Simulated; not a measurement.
# SnAs, PBEsol with spin-orbit coupling: a self-consistent calculation at fixed positions

Program: an electronic-structure code (development build), plane waves with its own PAW datasets. The cell is a known structure type with other elements put in, at an estimated volume. It was generated, and needn't be a real material.

## Input

Lengths are in Å, energies in eV and positions fractional. Keys for the starting density, mixing and convergence are left out.

```yaml
crystal:
  lattice:
    - [0.0, 3.070139, 3.070139]
    - [3.070139, 0.0, 3.070139]
    - [3.070139, 3.070139, 0.0]
  atoms:
    - { symbol: Sn, position: [0.0, 0.0, 0.0] }
    - { symbol: As, position: [0.25, 0.25, 0.25] }
kpoints:
  mp_grid: { grid: [5, 5, 5], shift: [0.0, 0.0, 0.0] }
magnetization:
  noncollinear: true
  spin_orbit: true
scf:
  occupations: { method: fermi_dirac }
hamiltonian:
  pseudopotentials: { kind: paw_fr }
  xc: pbesol
basis:
  ecutwfc: 420
```

## Result

- Free energy: -10764.6451 eV per cell, -5382.3226 eV per atom (its zero depends on the PAW datasets)
- Energy extrapolated to zero smearing: -10764.6038 eV per cell
- Valence electrons: 29
- k-points at the start of the run: 10
- Spin: spinor wavefunctions, with every site's spin moment under 0.01 μB

Electrons near each atom are the smooth valence density's integral over a sphere (radii in Å: Sn 1.40, As 1.40). The spheres may overlap, only waves up to 11 Å⁻¹ are summed, and the values aren't ionic charges.

| Atom | Electrons |
|---|---|
| Sn 1 | 12.30 |
| As 2 | 14.08 |

Long-wave Fourier components of the smooth valence density, as the integral over the cell of the density times exp(-iG·r), in electrons:

| h k l | d, Å | Re | Im |
|---|---|---|---|
| 0 0 1 | 3.545 | 9.23 | -11.1 |
| 0 1 0 | 3.545 | 9.23 | -11.1 |
| 1 0 0 | 3.545 | 9.23 | -11.1 |
| 1 1 1 | 3.545 | 9.23 | 11.1 |
| 0 1 1 | 3.070 | -1.90 | 0.00 |
| 1 0 1 | 3.070 | -1.90 | 0.00 |
| 1 1 0 | 3.070 | -1.90 | 0.00 |
| 0 1 -1 | 2.171 | 13.6 | 0.00 |
| 1 0 -1 | 2.171 | 13.6 | 0.00 |
| 1 1 2 | 2.171 | 13.6 | 0.00 |
| 1 2 1 | 2.171 | 13.6 | 0.00 |
| 1 -1 0 | 2.171 | 13.6 | 0.00 |
| 2 1 1 | 2.171 | 13.6 | 0.00 |
| 0 1 2 | 1.851 | 4.64 | 6.54 |

This state isn't known to be the ground state.
